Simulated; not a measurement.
# Cu4O8, BLYP: a self-consistent calculation at fixed positions

Program: an electronic-structure code (development build), plane waves with its own PAW datasets. The cell is a known structure type with other elements put in, at an estimated volume. It was generated, and needn't be a real material.

## Input

Lengths are in Å, energies in eV and positions fractional. Keys for the starting density, mixing and convergence are left out.

```yaml
crystal:
  lattice:
    - [0.0, 7.387378, 0.0]
    - [3.693689, 0.0, 0.0]
    - [1.846845, 1.846845, -4.646427]
  atoms:
    - { symbol: Cu, position: [0.0, 0.0, 0.0], spin: 1.0 }
    - { symbol: Cu, position: [0.5, 0.0, 0.0], spin: 1.0 }
    - { symbol: Cu, position: [0.375, 0.25, 0.5], spin: 1.0 }
    - { symbol: Cu, position: [0.875, 0.25, 0.5], spin: 1.0 }
    - { symbol: O, position: [0.08875, 0.1775, 0.645] }
    - { symbol: O, position: [0.58875, 0.1775, 0.645] }
    - { symbol: O, position: [0.46375, 0.4275, 0.145] }
    - { symbol: O, position: [0.96375, 0.4275, 0.145] }
    - { symbol: O, position: [0.28625, 0.0725, 0.855] }
    - { symbol: O, position: [0.78625, 0.0725, 0.855] }
    - { symbol: O, position: [0.41125, 0.8225, 0.355] }
    - { symbol: O, position: [0.91125, 0.8225, 0.355] }
kpoints:
  mp_grid: { grid: [3, 5, 4], shift: [0.5, 0.0, 0.0] }
magnetization:
  spin_polarized: true
scf:
  occupations: { method: cold, width: 0.0142 }
hamiltonian:
  pseudopotentials: { kind: paw }
  xc: blyp
basis:
  ecutwfc: 420
```

## Result

- Free energy: -31068.3468 eV per cell, -2589.0289 eV per atom (its zero depends on the PAW datasets)
- Energy extrapolated to zero smearing: -31068.3468 eV per cell
- Valence electrons: 124
- k-points at the start of the run: 31
- Spin: collinear
- Total spin moment of the cell: about 0.6 μB

Electrons near each atom are the smooth valence density's integral over a sphere (radii in Å: Cu 1.40, O 0.95). The spheres may overlap, only waves up to 11 Å⁻¹ are summed, and the values aren't ionic charges. The spin moments are the program's own, from other spheres that don't overlap.

| Atom | Electrons | Spin moment, μB |
|---|---|---|
| Cu 1 | 20.87 | 0.04 |
| Cu 2 | 20.87 | 0.04 |
| Cu 3 | 20.87 | 0.04 |
| Cu 4 | 20.87 | 0.04 |
| O 5 | 5.72 | 0.04 |
| O 6 | 5.72 | 0.04 |
| O 7 | 5.72 | 0.04 |
| O 8 | 5.72 | 0.04 |
| O 9 | 5.72 | 0.04 |
| O 10 | 5.72 | 0.04 |
| O 11 | 5.72 | 0.04 |
| O 12 | 5.72 | 0.04 |

Long-wave Fourier components of the smooth valence density, as its integral over the cell times exp(-iG·r), in electrons:

| h k l | d, Å | Re | Im |
|---|---|---|---|
| 2 0 1 | 3.433 | 38.4 | -38.4 |
| 0 1 0 | 3.433 | 38.4 | -38.4 |
| 0 1 1 | 3.433 | 38.4 | 38.4 |
| 2 0 0 | 3.433 | 38.4 | 38.4 |
| 2 0 2 | 2.373 | 11.0 | 11.0 |
| 0 1 2 | 2.373 | 11.0 | -11.0 |
| 0 1 -1 | 2.373 | 11.0 | 11.0 |
| 2 0 -1 | 2.373 | 11.0 | -11.0 |
| 0 0 2 | 2.323 | 43.2 | 0.00 |
| 2 1 2 | 2.277 | 32.4 | 0.00 |
| 2 -1 1 | 2.277 | 32.4 | 0.00 |
| 2 -1 -1 | 2.277 | 32.4 | 0.00 |
| 2 1 0 | 2.277 | 32.4 | 0.00 |
| 0 2 1 | 1.847 | 63.6 | 0.00 |

This state isn't known to be the ground state.
